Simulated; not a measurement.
# Ag4Hg6, PBE: a self-consistent calculation at fixed positions

Program: an electronic-structure code (development build), plane waves with its own PAW datasets. The cell is a known structure type with other elements put in, at an estimated volume. It was generated, and needn't be a real material.

## Input

Lengths are in Å, energies in eV and positions fractional. Keys for the starting density, mixing and convergence are left out.

```yaml
crystal:
  lattice:
    - [7.949622, 0.0, 0.0]
    - [0.0, 7.949622, 0.0]
    - [0.0, 0.0, 3.853973]
  atoms:
    - { symbol: Ag, position: [0.63399, 0.13399, 0.0] }
    - { symbol: Ag, position: [0.86601, 0.63399, 0.0] }
    - { symbol: Ag, position: [0.36601, 0.86601, 0.0] }
    - { symbol: Ag, position: [0.13399, 0.36601, 0.0] }
    - { symbol: Hg, position: [0.0, 0.0, 0.0] }
    - { symbol: Hg, position: [0.5, 0.5, 0.0] }
    - { symbol: Hg, position: [0.16226, 0.66226, 0.5] }
    - { symbol: Hg, position: [0.33774, 0.16226, 0.5] }
    - { symbol: Hg, position: [0.83774, 0.33774, 0.5] }
    - { symbol: Hg, position: [0.66226, 0.83774, 0.5] }
kpoints:
  mp_grid: { grid: [3, 3, 5], shift: [0.5, 0.5, 0.5] }
magnetization:
  spin_polarized: false
scf:
  occupations: { method: cold, width: 0.213 }
  lower_state_search: "off"
hamiltonian:
  pseudopotentials: { kind: paw }
  xc: pbe
basis:
  ecutwfc: 420
```

## Result

- Free energy: -113241.9226 eV per cell, -11324.1923 eV per atom (its zero depends on the PAW datasets)
- Energy extrapolated to zero smearing: -113241.9277 eV per cell
- Valence electrons: 196
- k-points at the start of the run: 9
- Spin: not polarised

Electrons near each atom are the smooth valence density's integral over a sphere (radii in Å: Ag 1.40, Hg 1.40). The spheres may overlap, only waves up to 11 Å⁻¹ are summed, and the values aren't ionic charges.

| Atom | Electrons |
|---|---|
| Ag 1 | 17.94 |
| Ag 2 | 17.94 |
| Ag 3 | 17.94 |
| Ag 4 | 17.94 |
| Hg 5 | 18.48 |
| Hg 6 | 18.48 |
| Hg 7 | 18.50 |
| Hg 8 | 18.50 |
| Hg 9 | 18.50 |
| Hg 10 | 18.50 |

Long-wave Fourier components of the smooth valence density, as the integral over the cell of the density times exp(-iG·r), in electrons:

| h k l | d, Å | Re | Im |
|---|---|---|---|
| 1 1 0 | 5.621 | -14.1 | 0.00 |
| 1 -1 0 | 5.621 | -14.1 | 0.00 |
| 0 2 0 | 3.975 | -3.77 | 0.00 |
| 2 0 0 | 3.975 | -3.77 | 0.00 |
| 0 0 1 | 3.854 | 29.0 | 0.00 |
| 1 2 0 | 3.555 | -1.35 | 0.00 |
| 1 -2 0 | 3.555 | 1.35 | 0.00 |
| 2 1 0 | 3.555 | 1.35 | 0.00 |
| 2 -1 0 | 3.555 | -1.35 | 0.00 |
| 1 1 1 | 3.179 | 17.2 | 0.00 |
| 1 1 -1 | 3.179 | 17.2 | 0.00 |
| 1 -1 1 | 3.179 | 17.2 | 0.00 |
| 1 -1 -1 | 3.179 | 17.2 | 0.00 |
| 2 2 0 | 2.811 | 33.9 | 0.00 |

This state isn't known to be the ground state.
